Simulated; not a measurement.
# I2O6Mn2, r2SCAN: a self-consistent calculation at fixed positions

Program: an electronic-structure code (development build), plane waves with its own PAW datasets. The cell is a known structure type with other elements put in, then strained and with its atoms displaced. It was generated, and needn't be a real material.

## Input

Lengths are in Å, energies in eV and positions fractional. Keys for the starting density, mixing and convergence are left out.

```yaml
crystal:
  lattice:
    - [2.767568, 4.833243, -0.003445]
    - [-2.7549, 4.825929, 0.006987]
    - [-0.009849, 0.001931, 5.249063]
  atoms:
    - { symbol: I, position: [0.32796, 0.336237, 0.246402] }
    - { symbol: I, position: [0.668783, 0.66485, 0.758953] }
    - { symbol: O, position: [0.330913, 0.668229, 0.004793] }
    - { symbol: O, position: [0.326293, 0.00327, 0.503036] }
    - { symbol: O, position: [0.005546, 0.326936, 0.999184] }
    - { symbol: O, position: [0.672374, 0.336248, 0.49793] }
    - { symbol: O, position: [0.67793, 0.002787, 0.002451] }
    - { symbol: O, position: [0.005059, 0.666765, 0.486596] }
    - { symbol: Mn, position: [0.995433, 0.989027, 0.249935] }
    - { symbol: Mn, position: [0.987762, 0.013336, 0.741951] }
kpoints:
  mp_grid: { grid: [4, 4, 4], shift: [0.5, 0.5, 0.0] }
magnetization:
  spin_polarized: false
scf:
  occupations: { method: gaussian, width: 0.2366 }
  lower_state_search: "off"
hamiltonian:
  pseudopotentials: { kind: paw }
  xc: r2scan
basis:
  ecutwfc: 500
```

## Result

- Free energy: -26258.7293 eV per cell, -2625.8729 eV per atom (its zero depends on the PAW datasets)
- Energy extrapolated to zero smearing: -26258.6253 eV per cell
- Valence electrons: 100
- k-points at the start of the run: 32
- Spin: not polarised

Electrons near each atom are the smooth valence density's integral over a sphere (radii in Å: I 1.40, O 0.95, Mn 1.40). The spheres may overlap, only waves up to 11 Å⁻¹ are summed, and the values aren't ionic charges.

| Atom | Electrons |
|---|---|
| I 1 | 14.83 |
| I 2 | 14.81 |
| O 3 | 5.55 |
| O 4 | 5.53 |
| O 5 | 5.56 |
| O 6 | 5.54 |
| O 7 | 5.56 |
| O 8 | 5.55 |
| Mn 9 | 14.25 |
| Mn 10 | 14.19 |

Long-wave Fourier components of the smooth valence density, as its integral over the cell times exp(-iG·r), in electrons:

| h k l | d, Å | Re | Im |
|---|---|---|---|
| 0 0 1 | 5.249 | 0.41 | -0.67 |
| 1 1 0 | 4.830 | 12.5 | 1.01 |
| 1 0 0 | 4.800 | 13.3 | 0.99 |
| 0 1 0 | 4.789 | 11.8 | -0.35 |
| 1 1 1 | 3.555 | 20.0 | 0.28 |
| 1 1 -1 | 3.553 | -21.7 | 0.04 |
| 1 0 -1 | 3.547 | 19.0 | 0.94 |
| 0 1 1 | 3.544 | -17.6 | 0.63 |
| 1 0 1 | 3.537 | -20.9 | -0.12 |
| 0 1 -1 | 3.531 | 16.1 | -0.06 |
| 2 1 0 | 2.785 | 25.3 | 2.80 |
| 1 2 0 | 2.778 | 25.3 | 1.15 |
| 1 -1 0 | 2.761 | 25.8 | 1.59 |
| 0 0 2 | 2.624 | -12.5 | -0.08 |

This state isn't known to be the ground state.
